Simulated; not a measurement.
# Co6O8, PBE: a self-consistent calculation at fixed positions

Program: an electronic-structure code (development build), plane waves with its own PAW datasets. The cell is strained, with displaced atoms. It was generated, and needn't be a real material.

## Input

Lengths are in Å, energies in eV and positions fractional. Keys for the starting density, mixing and convergence are left out.

```yaml
crystal:
  lattice:
    - [0.043707, 3.991553, 4.080006]
    - [4.028124, 0.073647, 4.050066]
    - [4.07179, 4.005278, 0.029982]
  atoms:
    - { symbol: Co, position: [0.111802, 0.133102, 0.148695] }
    - { symbol: Co, position: [0.882607, 0.866939, 0.874205] }
    - { symbol: Co, position: [0.509258, 0.509273, 0.487093] }
    - { symbol: Co, position: [0.975745, 0.515404, 0.50388] }
    - { symbol: Co, position: [0.478702, 0.502691, 0.999133] }
    - { symbol: Co, position: [0.499443, 0.005672, 0.484431] }
    - { symbol: O, position: [0.244553, 0.259506, 0.26118] }
    - { symbol: O, position: [0.293476, 0.72647, 0.721829] }
    - { symbol: O, position: [0.25796, 0.2414, 0.731372] }
    - { symbol: O, position: [0.742314, 0.281677, 0.728997] }
    - { symbol: O, position: [0.706054, 0.281848, 0.258378] }
    - { symbol: O, position: [0.737154, 0.73722, 0.746939] }
    - { symbol: O, position: [0.253785, 0.711135, 0.248229] }
    - { symbol: O, position: [0.728901, 0.745161, 0.267377] }
kpoints:
  mp_grid: { grid: [4, 4, 4], shift: [0.5, 0.5, 0.5] }
magnetization:
  spin_polarized: false
scf:
  occupations: { method: fermi_dirac }
  lower_state_search: "off"
hamiltonian:
  pseudopotentials: { kind: paw }
  xc: pbe
basis:
  ecutwfc: 420
```

## Result

- Free energy: -35288.6891 eV per cell, -2520.6207 eV per atom (its zero depends on the PAW datasets)
- Energy extrapolated to zero smearing: -35288.4553 eV per cell
- Valence electrons: 150
- k-points at the start of the run: 32
- Spin: not polarised

Electrons near each atom are the smooth valence density's integral over a sphere (radii in Å: Co 1.39, O 0.95). The spheres may overlap, only waves up to 11 Å⁻¹ are summed, and the values aren't ionic charges.

| Atom | Electrons |
|---|---|
| Co 1 | 17.45 |
| Co 2 | 17.33 |
| Co 3 | 18.06 |
| Co 4 | 17.70 |
| Co 5 | 17.80 |
| Co 6 | 17.60 |
| O 7 | 5.77 |
| O 8 | 5.77 |
| O 9 | 5.63 |
| O 10 | 5.73 |
| O 11 | 5.73 |
| O 12 | 5.69 |
| O 13 | 5.71 |
| O 14 | 5.76 |

Long-wave Fourier components of the smooth valence density, as its integral over the cell times exp(-iG·r), in electrons:

| h k l | d, Å | Re | Im |
|---|---|---|---|
| 1 1 1 | 4.691 | 10.2 | 5.11 |
| 0 0 1 | 4.644 | -13.7 | -3.61 |
| 1 0 0 | 4.622 | -11.7 | 1.38 |
| 0 1 0 | 4.576 | -14.3 | 1.96 |
| 1 1 0 | 4.050 | 0.12 | -1.75 |
| 0 1 1 | 4.027 | -3.42 | -0.62 |
| 1 0 1 | 3.961 | -0.20 | -2.05 |
| 1 0 -1 | 2.856 | 24.9 | -4.04 |
| 1 2 1 | 2.855 | -24.7 | 0.34 |
| 1 1 2 | 2.855 | -23.9 | 1.64 |
| 2 1 1 | 2.853 | -24.5 | -2.90 |
| 0 1 -1 | 2.811 | 24.3 | 0.69 |
| 1 -1 0 | 2.793 | 25.1 | -0.95 |
| 2 2 1 | 2.451 | -35.9 | 3.73 |

This state isn't known to be the ground state.
